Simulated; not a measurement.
# Y2Si4Pt4, PBE: a self-consistent calculation at fixed positions

Program: an electronic-structure code (development build), plane waves with its own PAW datasets. The cell is a slab in vacuum. It was generated, and needn't be a real material.

## Input

Lengths are in Å, energies in eV and positions fractional. Keys for the starting density, mixing and convergence are left out.

```yaml
crystal:
  lattice:
    - [4.213504, 0.0, 0.0]
    - [2.054522, 5.429871, 0.0]
    - [0.0, 0.0, 17.558382]
  atoms:
    - { symbol: "Y", position: [0.982988, 0.046502, 0.033872] }
    - { symbol: "Y", position: [0.847666, 0.328375, 0.244726] }
    - { symbol: Si, position: [0.298415, 0.41689, 0.109908] }
    - { symbol: Si, position: [0.14035, 0.673249, 0.340572] }
    - { symbol: Si, position: [0.519958, 0.982614, 0.169] }
    - { symbol: Si, position: [0.367703, 0.254771, 0.390674] }
    - { symbol: Pt, position: [0.11516, 0.762008, 0.188347] }
    - { symbol: Pt, position: [0.958047, 0.058628, 0.423039] }
    - { symbol: Pt, position: [0.702052, 0.6014, 0.085457] }
    - { symbol: Pt, position: [0.545917, 0.881969, 0.300657] }
kpoints:
  mp_grid: { grid: [5, 4, 1], shift: [0.0, 0.0, 0.0] }
magnetization:
  spin_polarized: false
scf:
  occupations: { method: fermi_dirac }
  lower_state_search: "off"
hamiltonian:
  pseudopotentials: { kind: paw }
  xc: pbe
basis:
  ecutwfc: 420
```

## Result

- Free energy: -60337.9978 eV per cell, -6033.7998 eV per atom (its zero depends on the PAW datasets)
- Energy extrapolated to zero smearing: -60337.8893 eV per cell
- Valence electrons: 110
- k-points at the start of the run: 11
- Spin: not polarised

Electrons near each atom are the smooth valence density's integral over a sphere (radii in Å: Y 1.40, Si 1.40, Pt 1.40). The spheres may overlap, only waves up to 11 Å⁻¹ are summed, and the values aren't ionic charges.

| Atom | Electrons |
|---|---|
| Y 1 | 8.72 |
| Y 2 | 8.77 |
| Si 3 | 3.79 |
| Si 4 | 3.43 |
| Si 5 | 3.77 |
| Si 6 | 3.41 |
| Pt 7 | 17.22 |
| Pt 8 | 16.91 |
| Pt 9 | 17.13 |
| Pt 10 | 17.12 |

Long-wave Fourier components of the smooth valence density, as its integral over the cell times exp(-iG·r), in electrons:

| h k l | d, Å | Re | Im |
|---|---|---|---|
| 0 0 1 | 17.558 | 11.2 | -75.0 |
| 0 0 2 | 8.779 | -10.7 | -7.47 |
| 0 0 3 | 5.853 | 1.90 | -18.0 |
| 0 1 0 | 5.430 | 17.1 | 18.0 |
| 0 1 1 | 5.188 | -0.79 | 2.90 |
| 0 1 -1 | 5.188 | -35.9 | 22.0 |
| 0 1 2 | 4.618 | 15.6 | 8.97 |
| 0 1 -2 | 4.618 | -12.5 | -36.6 |
| 0 0 4 | 4.390 | -2.56 | -2.59 |
| 0 1 3 | 3.981 | 4.57 | -5.57 |
| 0 1 -3 | 3.981 | 14.4 | -3.30 |
| 1 0 0 | 3.941 | 14.0 | 13.1 |
| 1 1 0 | 3.915 | 12.9 | -12.9 |
| 1 0 1 | 3.845 | 4.70 | 0.09 |

This state isn't known to be the ground state.
